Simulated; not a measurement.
# N8, HSE06: a self-consistent calculation at fixed positions

Program: an electronic-structure code (development build), plane waves with its own PAW datasets. The cell is strained, with displaced atoms. It was generated, and needn't be a real material.

## Input

Lengths are in Å, energies in eV and positions fractional. Keys for the starting density, mixing and convergence are left out.

```yaml
crystal:
  lattice:
    - [5.60333955, -0.05768065, 0.0584282]
    - [-0.05768065, 5.74424927, -0.02240225]
    - [0.0584282, -0.02240225, 5.75710098]
  atoms:
    - { symbol: "N", position: [0.0517573, 0.05531676, 0.04986304] }
    - { symbol: "N", position: [0.44725932, 0.9508186, 0.55474134] }
    - { symbol: "N", position: [0.55037746, 0.44697829, 0.94432924] }
    - { symbol: "N", position: [0.9442806, 0.55294947, 0.44769322] }
    - { symbol: "N", position: [0.94857116, 0.94761868, 0.94320726] }
    - { symbol: "N", position: [0.55332087, 0.05614413, 0.4476453] }
    - { symbol: "N", position: [0.45134623, 0.55239069, 0.05387067] }
    - { symbol: "N", position: [0.05560956, 0.44598896, 0.55107883] }
kpoints:
  mp_grid: { grid: [2, 2, 2], shift: [0, 0, 0] }
magnetization:
  spin_polarized: false
scf:
  occupations: { method: fermi_dirac }
hamiltonian:
  pseudopotentials: { kind: paw }
  xc: hse06
basis:
  ecutwfc: 420
```

## Result

The hybrid ran on the mesh above. Its free energy and density were then corrected to a 3×3×3 mesh, by adding the change that a PBE run showed between the two meshes.

- Free energy: -3070.0736 eV per cell, -383.7592 eV per atom (its zero depends on the PAW datasets)
- Valence electrons: 40
- k-points at the start of the run: 8
- Spin: not polarised

Electrons near each atom are the smooth valence density's integral over a sphere (radii in Å: N 1.02). The spheres may overlap, only waves up to 11 Å⁻¹ are summed, and the values aren't ionic charges.

| Atom | Electrons |
|---|---|
| N 1 | 5.76 |
| N 2 | 5.79 |
| N 3 | 5.81 |
| N 4 | 5.63 |
| N 5 | 5.76 |
| N 6 | 5.79 |
| N 7 | 5.81 |
| N 8 | 5.63 |

Long-wave Fourier components of the smooth valence density, as its integral over the cell times exp(-iG·r), in electrons:

| h k l | d, Å | Re | Im |
|---|---|---|---|
| 0 0 1 | 5.756 | -0.05 | 0.26 |
| 0 1 0 | 5.743 | 0.00 | -0.30 |
| 1 0 0 | 5.602 | -0.10 | 0.05 |
| 0 1 -1 | 4.081 | 0.03 | -0.13 |
| 1 0 1 | 4.056 | 0.08 | 0.03 |
| 1 -1 0 | 4.051 | 0.22 | -0.12 |
| 0 1 1 | 4.051 | -0.01 | 0.32 |
| 1 0 -1 | 3.974 | -0.06 | -0.05 |
| 1 1 0 | 3.970 | 0.03 | 0.03 |
| 1 -1 1 | 3.345 | 23.7 | 0.28 |
| 1 1 1 | 3.283 | 23.2 | -0.10 |
| 1 -1 -1 | 3.282 | 23.3 | 0.00 |
| 1 1 -1 | 3.254 | 23.3 | -0.33 |
| 0 0 2 | 2.878 | 19.4 | 0.23 |

This state isn't known to be the ground state.
